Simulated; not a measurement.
# Ba2N4, a composed functional: a self-consistent calculation at fixed positions

Program: an electronic-structure code (development build), plane waves with its own PAW datasets. The cell is strained, with displaced atoms. It was generated, and needn't be a real material.

## Input

Lengths are in Å, energies in eV and positions fractional. Keys for the starting density, mixing and convergence are left out.

```yaml
crystal:
  lattice:
    - [3.747896, 2.305514, 0.129275]
    - [3.702451, -2.231351, 0.063085]
    - [1.742395, -0.086128, -6.905314]
  atoms:
    - { symbol: Ba, position: [0.188213, 0.796244, 0.75635] }
    - { symbol: Ba, position: [0.790802, 0.200113, 0.244603] }
    - { symbol: "N", position: [0.437522, 0.162183, 0.937365] }
    - { symbol: "N", position: [0.85598, 0.556745, 0.549186] }
    - { symbol: "N", position: [0.542841, 0.864007, 0.036524] }
    - { symbol: "N", position: [0.145318, 0.449532, 0.453209] }
kpoints:
  mp_grid: { grid: [5, 5, 3], shift: [0.0, 0.0, 0.0] }
magnetization:
  spin_polarized: false
scf:
  occupations: { method: fermi_dirac }
  lower_state_search: "off"
hamiltonian:
  pseudopotentials: { kind: paw }
  xc: { exchange: rpbe, correlation: lda }
basis:
  ecutwfc: 420
```

## Result

- Free energy: -13618.0016 eV per cell, -2269.6669 eV per atom (its zero depends on the PAW datasets)
- Energy extrapolated to zero smearing: -13617.9409 eV per cell
- Valence electrons: 40
- k-points at the start of the run: 38
- Spin: not polarised

Electrons near each atom are the smooth valence density's integral over a sphere (radii in Å: Ba 1.40, N 1.02). The spheres may overlap, only waves up to 11 Å⁻¹ are summed, and the values aren't ionic charges.

| Atom | Electrons |
|---|---|
| Ba 1 | 7.45 |
| Ba 2 | 7.42 |
| N 3 | 5.31 |
| N 4 | 5.26 |
| N 5 | 5.30 |
| N 6 | 5.26 |

Long-wave Fourier components of the smooth valence density, as its integral over the cell times exp(-iG·r), in electrons:

| h k l | d, Å | Re | Im |
|---|---|---|---|
| 0 0 1 | 6.946 | 0.53 | 0.82 |
| 1 0 0 | 3.893 | 0.33 | -0.30 |
| 0 1 0 | 3.803 | -0.10 | -0.17 |
| 1 1 0 | 3.635 | -3.37 | 1.00 |
| 1 1 1 | 3.558 | 0.20 | -0.65 |
| 0 1 1 | 3.551 | 3.58 | -0.23 |
| 1 0 1 | 3.540 | -3.46 | -0.23 |
| 0 0 2 | 3.473 | 3.29 | 0.94 |
| 1 0 -1 | 3.269 | -17.0 | -0.39 |
| 0 1 -1 | 3.156 | 16.2 | -0.30 |
| 1 1 -1 | 2.964 | 0.64 | 0.35 |
| 1 1 2 | 2.843 | -19.0 | -1.11 |
| 0 1 2 | 2.763 | 0.16 | 0.59 |
| 1 0 2 | 2.720 | 1.06 | -0.95 |

This state isn't known to be the ground state.
